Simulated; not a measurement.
# CeGe, PBE: a self-consistent calculation at fixed positions

Program: an electronic-structure code (development build), plane waves with its own PAW datasets. The system is an isolated atom, molecule or cluster in a periodic box.

## Input

Lengths are in Å, energies in eV and positions fractional. Keys for the starting density, mixing and convergence are left out.

```yaml
crystal:
  lattice:
    - [11.152499, 0.0, 0.0]
    - [0.0, 7.247064, 0.0]
    - [0.0, 0.0, 6.091069]
  atoms:
    - { symbol: Ce, position: [0.864671, 0.365452, 0.852151] }
    - { symbol: Ge, position: [0.083506, 0.19515, 0.785954] }
kpoints:
  mp_grid: { grid: [1, 1, 1], shift: [0.0, 0.0, 0.0] }
magnetization:
  spin_polarized: false
scf:
  occupations: { method: fermi_dirac }
  lower_state_search: "off"
hamiltonian:
  pseudopotentials: { kind: paw }
  xc: pbe
basis:
  ecutwfc: 420
```

## Result

- Free energy: -10865.2287 eV per cell, -5432.6144 eV per atom (its zero depends on the PAW datasets)
- Energy extrapolated to zero smearing: -10864.8994 eV per cell
- Valence electrons: 26
- k-points at the start of the run: 1
- Spin: not polarised

Electrons near each atom are the smooth valence density's integral over a sphere (radii in Å: Ce 1.40, Ge 1.40). The spheres may overlap, only waves up to 11 Å⁻¹ are summed, and the values aren't ionic charges.

| Atom | Electrons |
|---|---|
| Ce 1 | 9.29 |
| Ge 2 | 12.59 |

Long-wave Fourier components of the smooth valence density, as its integral over the cell times exp(-iG·r), in electrons:

| h k l | d, Å | Re | Im |
|---|---|---|---|
| 1 0 0 | 11.152 | 19.0 | 1.27 |
| 0 1 0 | 7.247 | -1.96 | -19.5 |
| 0 0 1 | 6.091 | 8.11 | 19.5 |
| 1 1 0 | 6.077 | -1.09 | -21.4 |
| 1 -1 0 | 6.077 | 0.78 | 8.27 |
| 2 0 0 | 5.576 | 5.20 | -2.13 |
| 1 0 1 | 5.346 | 6.70 | 17.2 |
| 1 0 -1 | 5.346 | 4.59 | -12.5 |
| 0 1 1 | 4.663 | 13.3 | -6.01 |
| 0 1 -1 | 4.663 | -17.5 | -5.75 |
| 2 1 0 | 4.419 | -1.22 | -13.0 |
| 2 -1 0 | 4.419 | 6.51 | -3.02 |
| 1 1 1 | 4.302 | 16.8 | -8.10 |
| 1 1 -1 | 4.302 | -16.6 | -5.51 |

This state isn't known to be the ground state.
